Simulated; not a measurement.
# LuBi2N4Br, PBEsol: a self-consistent calculation at fixed positions

Program: an electronic-structure code (development build), plane waves with its own PAW datasets. The cell is disordered. It was generated, and needn't be a real material.

## Input

Lengths are in Å, energies in eV and positions fractional. Keys for the starting density, mixing and convergence are left out.

```yaml
crystal:
  lattice:
    - [6.10552, -0.319213, -0.190629]
    - [0.02239, 4.991522, -0.32376]
    - [-0.434025, 1.55959, 4.496247]
  atoms:
    - { symbol: Lu, position: [0.799076, 0.843755, 0.3913] }
    - { symbol: Bi, position: [0.432292, 0.179598, 0.559211] }
    - { symbol: Bi, position: [0.932652, 0.235734, 0.797757] }
    - { symbol: "N", position: [0.382173, 0.509366, 0.064141] }
    - { symbol: "N", position: [0.367436, 0.702283, 0.368706] }
    - { symbol: "N", position: [0.60398, 0.757208, 0.883215] }
    - { symbol: "N", position: [0.201134, 0.673785, 0.694043] }
    - { symbol: Br, position: [0.061706, 0.436402, 0.254685] }
kpoints:
  mp_grid: { grid: [3, 4, 4], shift: [0.5, 0.5, 0.5] }
magnetization:
  spin_polarized: false
scf:
  occupations: { method: fermi_dirac }
  lower_state_search: "off"
hamiltonian:
  pseudopotentials: { kind: paw }
  xc: pbesol
basis:
  ecutwfc: 420
```

## Result

- Free energy: -43334.2053 eV per cell, -5416.7757 eV per atom (its zero depends on the PAW datasets)
- Energy extrapolated to zero smearing: -43334.1316 eV per cell
- Valence electrons: 82
- k-points at the start of the run: 24
- Spin: not polarised

Electrons near each atom are the smooth valence density's integral over a sphere (radii in Å: Lu 1.40, Bi 1.40, N 1.02, Br 1.40). The spheres may overlap, only waves up to 11 Å⁻¹ are summed, and the values aren't ionic charges.

| Atom | Electrons |
|---|---|
| Lu 1 | 22.77 |
| Bi 2 | 12.76 |
| Bi 3 | 12.95 |
| N 4 | 4.40 |
| N 5 | 4.44 |
| N 6 | 4.43 |
| N 7 | 4.39 |
| Br 8 | 6.35 |

Long-wave Fourier components of the smooth valence density, as its integral over the cell times exp(-iG·r), in electrons:

| h k l | d, Å | Re | Im |
|---|---|---|---|
| 1 0 0 | 6.059 | 3.25 | 11.2 |
| 0 1 0 | 4.824 | 5.79 | 6.55 |
| 0 0 1 | 4.570 | -20.4 | -1.04 |
| 1 0 -1 | 3.900 | -3.63 | -6.72 |
| 0 1 1 | 3.858 | 4.32 | -7.59 |
| 1 -1 0 | 3.792 | 11.5 | 17.4 |
| 1 1 0 | 3.756 | -11.9 | 13.1 |
| 1 -1 -1 | 3.442 | -9.53 | 22.1 |
| 1 0 1 | 3.440 | 8.68 | -6.49 |
| 1 1 1 | 3.094 | 25.9 | -8.51 |
| 2 0 0 | 3.029 | -3.42 | 21.2 |
| 0 1 -1 | 2.955 | -26.9 | -6.19 |
| 1 1 -1 | 2.741 | 0.45 | -23.7 |
| 2 0 -1 | 2.691 | 4.54 | -22.3 |

This state isn't known to be the ground state.
